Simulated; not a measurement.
# Zn3F6, PBE: a self-consistent calculation at fixed positions

Program: an electronic-structure code (development build), plane waves with its own PAW datasets. The cell is a known structure type with other elements put in, then strained and with its atoms displaced. It was generated, and needn't be a real material.

## Input

Lengths are in Å, energies in eV and positions fractional. Keys for the starting density, mixing and convergence are left out.

```yaml
crystal:
  lattice:
    - [2.621386, 4.667589, -0.022382]
    - [-2.593552, 4.651519, -0.100034]
    - [0.085258, -0.0776, 5.71135]
  atoms:
    - { symbol: Zn, position: [0.504649, 0.517503, 0.988245] }
    - { symbol: Zn, position: [0.498314, 0.987099, 0.32114] }
    - { symbol: Zn, position: [0.971101, 0.528594, 0.67044] }
    - { symbol: F, position: [0.182544, 0.225885, 0.511942] }
    - { symbol: F, position: [0.808824, 0.409094, 0.828366] }
    - { symbol: F, position: [0.620279, 0.180862, 0.176832] }
    - { symbol: F, position: [0.779511, 0.808516, 0.475412] }
    - { symbol: F, position: [0.223631, 0.548378, 0.826434] }
    - { symbol: F, position: [0.429577, 0.807917, 0.183462] }
kpoints:
  mp_grid: { grid: [4, 4, 3], shift: [0.0, 0.0, 0.5] }
magnetization:
  spin_polarized: false
scf:
  occupations: { method: fermi_dirac }
  lower_state_search: "off"
hamiltonian:
  pseudopotentials: { kind: paw }
  xc: pbe
basis:
  ecutwfc: 420
```

## Result

- Free energy: -14799.4490 eV per cell, -1644.3832 eV per atom (its zero depends on the PAW datasets)
- Energy extrapolated to zero smearing: -14799.4490 eV per cell
- Valence electrons: 78
- k-points at the start of the run: 26
- Spin: not polarised

Electrons near each atom are the smooth valence density's integral over a sphere (radii in Å: Zn 1.40, F 0.96). The spheres may overlap, only waves up to 11 Å⁻¹ are summed, and the values aren't ionic charges.

| Atom | Electrons |
|---|---|
| Zn 1 | 13.56 |
| Zn 2 | 16.32 |
| Zn 3 | 14.97 |
| F 4 | 6.91 |
| F 5 | 6.99 |
| F 6 | 6.82 |
| F 7 | 7.00 |
| F 8 | 6.95 |
| F 9 | 7.23 |

Long-wave Fourier components of the smooth valence density, as its integral over the cell times exp(-iG·r), in electrons:

| h k l | d, Å | Re | Im |
|---|---|---|---|
| 0 0 1 | 5.708 | -0.50 | -0.33 |
| 1 1 0 | 4.658 | -16.1 | -2.61 |
| 1 0 0 | 4.562 | -13.2 | 3.72 |
| 0 1 0 | 4.536 | -12.8 | 1.82 |
| 1 1 -1 | 3.657 | 29.8 | -1.56 |
| 0 1 -1 | 3.621 | -16.7 | 30.2 |
| 1 0 1 | 3.587 | -14.2 | 26.8 |
| 1 1 1 | 3.562 | 28.8 | 0.25 |
| 1 0 -1 | 3.541 | -17.0 | -27.0 |
| 0 1 1 | 3.486 | -12.6 | -30.8 |
| 0 0 2 | 2.854 | -3.91 | 2.12 |
| 2 1 0 | 2.676 | -12.3 | 0.98 |
| 1 2 0 | 2.660 | -10.8 | -1.91 |
| 1 -1 0 | 2.607 | -12.1 | 3.84 |

This state isn't known to be the ground state.
